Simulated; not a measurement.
# Rh4Lu4, LDA: a self-consistent calculation at fixed positions

Program: an electronic-structure code (development build), plane waves with its own PAW datasets. The cell is disordered. It was generated, and needn't be a real material.

## Input

Lengths are in Å, energies in eV and positions fractional. Keys for the starting density, mixing and convergence are left out.

```yaml
crystal:
  lattice:
    - [5.940047, 0.087904, 0.762992]
    - [-1.283311, 4.860171, 0.075641]
    - [-1.501078, 0.783397, 5.680718]
  atoms:
    - { symbol: Rh, position: [0.16983, 0.679963, 0.564108] }
    - { symbol: Rh, position: [0.961084, 0.337965, 0.308827] }
    - { symbol: Rh, position: [0.324055, 0.146083, 0.695156] }
    - { symbol: Rh, position: [0.748613, 0.678759, 0.394441] }
    - { symbol: Lu, position: [0.485746, 0.082317, 0.293979] }
    - { symbol: Lu, position: [0.004595, 0.977719, 0.026906] }
    - { symbol: Lu, position: [0.336533, 0.604444, 0.027815] }
    - { symbol: Lu, position: [0.746204, 0.444765, 0.863032] }
kpoints:
  mp_grid: { grid: [3, 4, 3], shift: [0.5, 0.0, 0.5] }
magnetization:
  spin_polarized: false
scf:
  occupations: { method: fermi_dirac, width: 0.0267 }
  lower_state_search: "off"
hamiltonian:
  pseudopotentials: { kind: paw }
  xc: lda
basis:
  ecutwfc: 420
```

## Result

- Free energy: -83086.9611 eV per cell, -10385.8701 eV per atom (its zero depends on the PAW datasets)
- Energy extrapolated to zero smearing: -83086.9524 eV per cell
- Valence electrons: 168
- k-points at the start of the run: 19
- Spin: not polarised

Electrons near each atom are the smooth valence density's integral over a sphere (radii in Å: Rh 1.40, Lu 1.40). The spheres may overlap, only waves up to 11 Å⁻¹ are summed, and the values aren't ionic charges.

| Atom | Electrons |
|---|---|
| Rh 1 | 16.27 |
| Rh 2 | 16.31 |
| Rh 3 | 16.19 |
| Rh 4 | 16.28 |
| Lu 5 | 23.09 |
| Lu 6 | 23.09 |
| Lu 7 | 23.07 |
| Lu 8 | 23.05 |

Long-wave Fourier components of the smooth valence density, as the integral over the cell of the density times exp(-iG·r), in electrons:

| h k l | d, Å | Re | Im |
|---|---|---|---|
| 1 0 0 | 5.799 | 2.89 | -7.34 |
| 0 0 1 | 5.780 | 16.1 | -15.3 |
| 0 1 0 | 4.801 | -8.22 | 0.48 |
| 1 0 -1 | 4.273 | -0.69 | -3.11 |
| 1 -1 0 | 4.170 | -10.3 | -23.1 |
| 0 1 1 | 4.079 | -3.39 | -15.9 |
| 1 0 1 | 3.935 | 12.9 | 1.37 |
| 1 -1 -1 | 3.798 | -1.21 | 2.97 |
| 0 1 -1 | 3.400 | -3.81 | 15.7 |
| 1 1 0 | 3.357 | 6.54 | -9.77 |
| 1 -1 1 | 3.078 | 38.0 | 19.3 |
| 1 1 1 | 3.010 | 53.8 | 11.3 |
| 2 0 0 | 2.900 | -4.21 | 20.4 |
| 0 0 2 | 2.890 | 8.67 | 16.9 |

This state isn't known to be the ground state.
